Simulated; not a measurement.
# SrF6Cr, r2SCAN +U: a self-consistent calculation at fixed positions

Program: an electronic-structure code (development build), plane waves with its own PAW datasets. The cell is strained, with displaced atoms. It was generated, and needn't be a real material.

## Input

Lengths are in Å, energies in eV and positions fractional. Keys for the starting density, mixing and convergence are left out.

```yaml
crystal:
  lattice:
    - [3.697193, 2.065063, 2.191342]
    - [-3.828205, 2.117481, 2.34788]
    - [-0.02011, -4.172769, 2.260843]
  atoms:
    - { symbol: Sr, position: [0.508645, 0.523089, 0.522241] }
    - { symbol: F, position: [0.261695, 0.879223, 0.258169] }
    - { symbol: F, position: [0.26145, 0.254009, 0.898232] }
    - { symbol: F, position: [0.878804, 0.264862, 0.27034] }
    - { symbol: F, position: [0.738626, 0.121623, 0.738916] }
    - { symbol: F, position: [0.113528, 0.722898, 0.736474] }
    - { symbol: F, position: [0.762123, 0.760382, 0.115614] }
    - { symbol: Cr, position: [0.014659, 0.998132, 0.976098] }
kpoints:
  mp_grid: { grid: [4, 4, 4], shift: [0.0, 0.0, 0.0] }
magnetization:
  spin_polarized: true
scf:
  occupations: { method: fermi_dirac }
hamiltonian:
  pseudopotentials: { kind: paw }
  xc: r2scan
  hubbard:
    projectors: all-electron-ortho-atomic
    sites: [{ species: Cr, l: d, u_eff: 2.56 }]
basis:
  ecutwfc: 500
```

## Result

- Free energy: -11802.2987 eV per cell, -1475.2873 eV per atom (its zero depends on the PAW datasets)
- Energy extrapolated to zero smearing: -11802.2983 eV per cell
- Valence electrons: 66
- k-points at the start of the run: 36
- Spin: collinear
- Total spin moment of the cell: about 2.0 μB

Electrons near each atom are the smooth valence density's integral over a sphere (radii in Å: Sr 1.40, F 0.96, Cr 1.40). The spheres may overlap, only waves up to 11 Å⁻¹ are summed, and the values aren't ionic charges. The spin moments are the program's own, from other spheres that don't overlap.

| Atom | Electrons | Spin moment, μB |
|---|---|---|
| Sr 1 | 7.88 | 0.00 |
| F 2 | 6.73 | -0.02 |
| F 3 | 6.81 | 0.00 |
| F 4 | 6.70 | -0.01 |
| F 5 | 6.74 | -0.01 |
| F 6 | 6.76 | 0.03 |
| F 7 | 6.76 | -0.01 |
| Cr 8 | 15.25 | 1.55 |

Eigenvalues of the Hubbard occupation matrices (spin up; spin down):

- Cr 8 3d: 0.29 0.31 0.37 0.96 0.97; 0.12 0.14 0.19 0.27 0.30

Long-wave Fourier components of the smooth valence density, as its integral over the cell times exp(-iG·r), in electrons:

| h k l | d, Å | Re | Im |
|---|---|---|---|
| 0 1 0 | 4.785 | 12.4 | 1.02 |
| 0 0 1 | 4.600 | 12.1 | 2.06 |
| 1 0 0 | 4.582 | 13.1 | -0.35 |
| 1 -1 0 | 3.760 | 9.57 | -0.74 |
| 0 1 -1 | 3.673 | 11.5 | -0.55 |
| 1 0 -1 | 3.629 | 10.7 | -2.16 |
| 0 1 1 | 3.047 | 16.9 | -0.59 |
| 1 1 0 | 2.990 | 15.9 | -0.02 |
| 1 0 1 | 2.964 | 15.9 | -1.23 |
| 1 -1 -1 | 2.938 | 14.2 | -3.32 |
| 1 -1 1 | 2.885 | 13.9 | -0.30 |
| 1 1 -1 | 2.847 | 11.7 | -0.54 |
| 0 2 0 | 2.393 | -7.10 | -0.65 |
| 1 -2 0 | 2.349 | -9.66 | -1.41 |

This state isn't known to be the ground state.
